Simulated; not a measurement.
# Se4Hg6Cl4, a composed functional: a self-consistent calculation at fixed positions

Program: an electronic-structure code (development build), plane waves with its own PAW datasets. The cell is a crystal's, with a point defect. It was generated, and needn't be a real material.

## Input

Lengths are in Å, energies in eV and positions fractional. Keys for the starting density, mixing and convergence are left out.

```yaml
crystal:
  lattice:
    - [-4.373899, 4.503446, 4.535992]
    - [4.412895, -4.579175, 4.650718]
    - [4.512591, 4.717867, -4.611721]
  atoms:
    - { symbol: Se, position: [0.548851, 0.545865, 0.547025] }
    - { symbol: Se, position: [0.49827, 0.998018, 0.953316] }
    - { symbol: Se, position: [0.942103, 0.501265, 0.996508] }
    - { symbol: Hg, position: [0.996747, 0.949302, 0.49537] }
    - { symbol: Cl, position: [0.028241, 0.025848, 0.026212] }
    - { symbol: Cl, position: [0.502224, 0.012603, 0.478602] }
    - { symbol: Cl, position: [0.47479, 0.501953, 0.996785] }
    - { symbol: Cl, position: [0.000242, 0.469389, 0.495982] }
    - { symbol: Hg, position: [0.245137, 0.555537, 0.308362] }
    - { symbol: Se, position: [0.752853, 0.945316, 0.194631] }
    - { symbol: Hg, position: [0.302797, 0.245423, 0.564755] }
    - { symbol: Hg, position: [0.20181, 0.746903, 0.944559] }
    - { symbol: Hg, position: [0.551683, 0.305188, 0.238283] }
    - { symbol: Hg, position: [0.943782, 0.194321, 0.742825] }
kpoints:
  mp_grid: { grid: [3, 3, 3], shift: [0.0, 0.0, 0.5] }
magnetization:
  spin_polarized: false
scf:
  occupations: { method: fermi_dirac }
  lower_state_search: "off"
hamiltonian:
  pseudopotentials: { kind: paw }
  xc:
    exchange: { pbe: { weight: 1.0, kappa: 0.719, mu: 0.1431 } }
    correlation: pbesol
basis:
  ecutwfc: 420
```

## Result

- Free energy: -108201.6127 eV per cell, -7728.6866 eV per atom (its zero depends on the PAW datasets)
- Energy extrapolated to zero smearing: -108201.5568 eV per cell
- Valence electrons: 212
- k-points at the start of the run: 14
- Spin: not polarised

Electrons near each atom are the smooth valence density's integral over a sphere (radii in Å: Se 1.40, Hg 1.40, Cl 1.28). The spheres may overlap, only waves up to 11 Å⁻¹ are summed, and the values aren't ionic charges.

| Atom | Electrons |
|---|---|
| Se 1 | 14.96 |
| Se 2 | 15.00 |
| Se 3 | 14.94 |
| Hg 4 | 18.76 |
| Cl 5 | 6.10 |
| Cl 6 | 6.12 |
| Cl 7 | 6.11 |
| Cl 8 | 6.13 |
| Hg 9 | 18.51 |
| Se 10 | 14.81 |
| Hg 11 | 18.59 |
| Hg 12 | 18.55 |
| Hg 13 | 18.61 |
| Hg 14 | 18.62 |

Long-wave Fourier components of the smooth valence density, as its integral over the cell times exp(-iG·r), in electrons:

| h k l | d, Å | Re | Im |
|---|---|---|---|
| 0 1 -1 | 6.561 | -5.20 | 11.1 |
| 0 0 1 | 6.511 | -3.90 | -10.8 |
| 1 0 0 | 6.453 | 3.18 | -17.5 |
| 0 1 0 | 6.429 | 0.14 | -15.1 |
| 1 0 -1 | 6.371 | -4.24 | -14.1 |
| 1 -1 0 | 6.315 | 2.04 | 9.85 |
| 1 -1 1 | 4.609 | -59.4 | -0.97 |
| 1 1 -1 | 4.593 | -54.3 | -0.46 |
| 1 -1 -1 | 4.461 | -53.6 | -2.63 |
| 0 1 -2 | 3.795 | 25.2 | 31.3 |
| 1 0 1 | 3.764 | 9.47 | 26.9 |
| 1 1 -2 | 3.762 | -12.2 | -27.2 |
| 0 2 -1 | 3.746 | -18.4 | 27.5 |
| 1 1 0 | 3.744 | 18.9 | 26.7 |

This state isn't known to be the ground state.
